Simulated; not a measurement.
# O3VCu, BLYP +U with spin-orbit coupling: a self-consistent calculation at fixed positions

Program: an electronic-structure code (development build), plane waves with its own PAW datasets. The cell matches entry 1526340 of the Crystallography Open Database, at 1.024 times its volume per atom.

## Input

Lengths are in Å, energies in eV and positions fractional. Keys for the starting density, mixing and convergence are left out.

```yaml
crystal:
  lattice:
    - [5.003788, 0.0, 0.0]
    - [2.39288, 4.890965, 0.0]
    - [-2.425254, 1.155741, 4.16251]
  atoms:
    - { symbol: O, position: [0.3546, 0.2248, 0.9717] }
    - { symbol: V, position: [0.2087, 0.9368, 0.852], spin: 2, spin_axis: [-0.48954, 0.23329, 0.8402] }
    - { symbol: O, position: [0.0112, 0.7636, 0.5628] }
    - { symbol: O, position: [0.2734, 0.7679, 0.2073] }
    - { symbol: Cu, position: [0.2214, 0.429, 0.3612], spin: 1, spin_axis: [-0.48954, 0.23329, 0.8402] }
kpoints:
  mp_grid: { grid: [5, 4, 4], shift: [0.5, 0.5, 0.0] }
magnetization:
  noncollinear: true
  spin_orbit: true
scf:
  occupations: { method: fermi_dirac, width: 0.0314 }
hamiltonian:
  pseudopotentials: { kind: paw_fr }
  xc: blyp
  hubbard:
    projectors: all-electron-ortho-atomic
    sites:
      - { species: Cu, l: d, u: 6.25, j: 0.56 }
      - { species: V, l: d, u: 4.71, j: 0.45 }
basis:
  ecutwfc: 420
```

## Result

- Free energy: -11253.6446 eV per cell, -2250.7289 eV per atom (its zero depends on the PAW datasets)
- Energy extrapolated to zero smearing: -11253.6427 eV per cell
- Valence electrons: 50
- k-points at the start of the run: 80
- Spin: spinor wavefunctions
- Total spin moment of the cell: about (0.0, 0.0, 0.0) μB

Electrons near each atom are the smooth valence density's integral over a sphere (radii in Å: O 0.95, V 1.40, Cu 1.40). The spheres may overlap, only waves up to 11 Å⁻¹ are summed, and the values aren't ionic charges. The spin moments are the program's own, under a smooth weight round each atom that overlaps its neighbours', so an atom can show some of a neighbour's spin and they needn't add up to the total.

| Atom | Electrons | Spin moment (x, y, z), μB |
|---|---|---|
| O 1 | 5.41 | 0.22, -0.10, -0.37 |
| V 2 | 12.63 | -0.58, 0.27, 0.99 |
| O 3 | 5.50 | 0.19, -0.09, -0.32 |
| O 4 | 5.53 | 0.14, -0.07, -0.24 |
| Cu 5 | 17.99 | 0.07, -0.03, -0.12 |

Eigenvalues of the Hubbard occupation matrices (spin and orbital together):

- V 2 3d: 0.07 0.13 0.15 0.21 0.25 0.29 0.30 0.41 0.44 0.95
- Cu 5 3d: 0.87 0.99 0.99 0.99 0.99 1.00 1.00 1.00 1.00 1.00

Long-wave Fourier components of the smooth valence density, as the integral over the cell of the density times exp(-iG·r), in electrons:

| h k l | d, Å | Re | Im |
|---|---|---|---|
| 0 1 0 | 4.713 | -3.74 | 2.23 |
| 0 0 1 | 4.162 | -2.83 | -6.80 |
| 1 0 -1 | 4.122 | 0.30 | -2.50 |
| 1 1 0 | 4.122 | -2.30 | 11.9 |
| 1 0 0 | 3.776 | 6.42 | -33.9 |
| 1 1 -1 | 3.655 | -6.39 | -21.4 |
| 0 1 1 | 3.640 | 10.4 | 15.5 |
| 0 1 -1 | 2.773 | 16.8 | -16.4 |
| 1 -1 -1 | 2.743 | -20.1 | -13.2 |
| 1 2 0 | 2.695 | 17.6 | -1.54 |
| 1 1 1 | 2.514 | 14.8 | -6.82 |
| 2 1 -1 | 2.501 | -13.2 | -4.32 |
| 1 0 -2 | 2.477 | -18.3 | 3.56 |
| 1 -1 0 | 2.415 | 1.41 | -0.56 |

This state isn't known to be the ground state.
